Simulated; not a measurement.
# Br2Ti, r2SCAN +U with spin-orbit coupling: a self-consistent calculation at fixed positions

Program: an electronic-structure code (development build), plane waves with its own PAW datasets. The cell is strained, with displaced atoms. It was generated, and needn't be a real material.

## Input

Lengths are in Å, energies in eV and positions fractional. Keys for the starting density, mixing and convergence are left out.

```yaml
crystal:
  lattice:
    - [3.630579, 0.000653, -0.075151]
    - [-1.814724, 3.196976, 0.006241]
    - [-0.134439, -0.064727, 6.549065]
  atoms:
    - { symbol: Br, position: [0.401627, 0.740913, 0.254071] }
    - { symbol: Br, position: [0.718575, 0.432199, 0.776051] }
    - { symbol: Ti, position: [9.3e-05, 0.034257, 0.977927], spin: 1, spin_axis: [0.71062, 0.68897, -0.14263] }
kpoints:
  mp_grid: { grid: [6, 6, 3], shift: [0.5, 0.5, 0.0] }
magnetization:
  noncollinear: true
  spin_orbit: true
scf:
  occupations: { method: fermi_dirac }
hamiltonian:
  pseudopotentials: { kind: paw_fr }
  xc: r2scan
  hubbard:
    projectors: all-electron-ortho-atomic
    sites: [{ species: Ti, l: d, u_eff: 4.25 }]
basis:
  ecutwfc: 500
```

## Result

- Free energy: -8084.1779 eV per cell, -2694.7260 eV per atom (its zero depends on the PAW datasets)
- Energy extrapolated to zero smearing: -8084.1779 eV per cell
- Valence electrons: 26
- k-points at the start of the run: 108
- Spin: spinor wavefunctions
- Total spin moment of the cell: about (1.4, 1.4, -0.3) μB

Electrons near each atom are the smooth valence density's integral over a sphere (radii in Å: Br 1.40, Ti 1.40). The spheres may overlap, only waves up to 11 Å⁻¹ are summed, and the values aren't ionic charges. The spin moments are the program's own, under a smooth weight round each atom that overlaps its neighbours', so an atom can show some of a neighbour's spin and they needn't add up to the total.

| Atom | Electrons | Spin moment (x, y, z), μB |
|---|---|---|
| Br 1 | 6.19 | 0.01, 0.01, 0.00 |
| Br 2 | 6.38 | 0.05, 0.04, -0.01 |
| Ti 3 | 10.90 | 1.07, 1.04, -0.21 |

Eigenvalues of the Hubbard occupation matrices (spin and orbital together):

- Ti 3 3d: 0.03 0.04 0.04 0.05 0.12 0.14 0.14 0.16 0.98 0.98

Long-wave Fourier components of the smooth valence density, as its integral over the cell times exp(-iG·r), in electrons:

| h k l | d, Å | Re | Im |
|---|---|---|---|
| 0 0 1 | 6.544 | 11.1 | 1.28 |
| 0 0 2 | 3.272 | 1.02 | 3.43 |
| 0 1 0 | 3.197 | 4.30 | 0.26 |
| 1 -1 0 | 3.156 | 4.98 | 1.18 |
| 1 0 0 | 3.155 | 4.38 | 1.30 |
| 0 1 -1 | 2.895 | 2.47 | -0.40 |
| 1 0 -1 | 2.894 | 11.2 | -2.17 |
| 1 -1 -1 | 2.872 | 2.17 | -0.77 |
| 0 1 1 | 2.850 | 10.2 | -2.95 |
| 1 -1 1 | 2.814 | 11.0 | 2.73 |
| 1 0 1 | 2.793 | 2.94 | 3.02 |
| 1 0 -2 | 2.325 | 7.73 | -2.08 |
| 0 1 -2 | 2.309 | 6.38 | -3.20 |
| 1 -1 -2 | 2.302 | 6.45 | -0.14 |

This state isn't known to be the ground state.
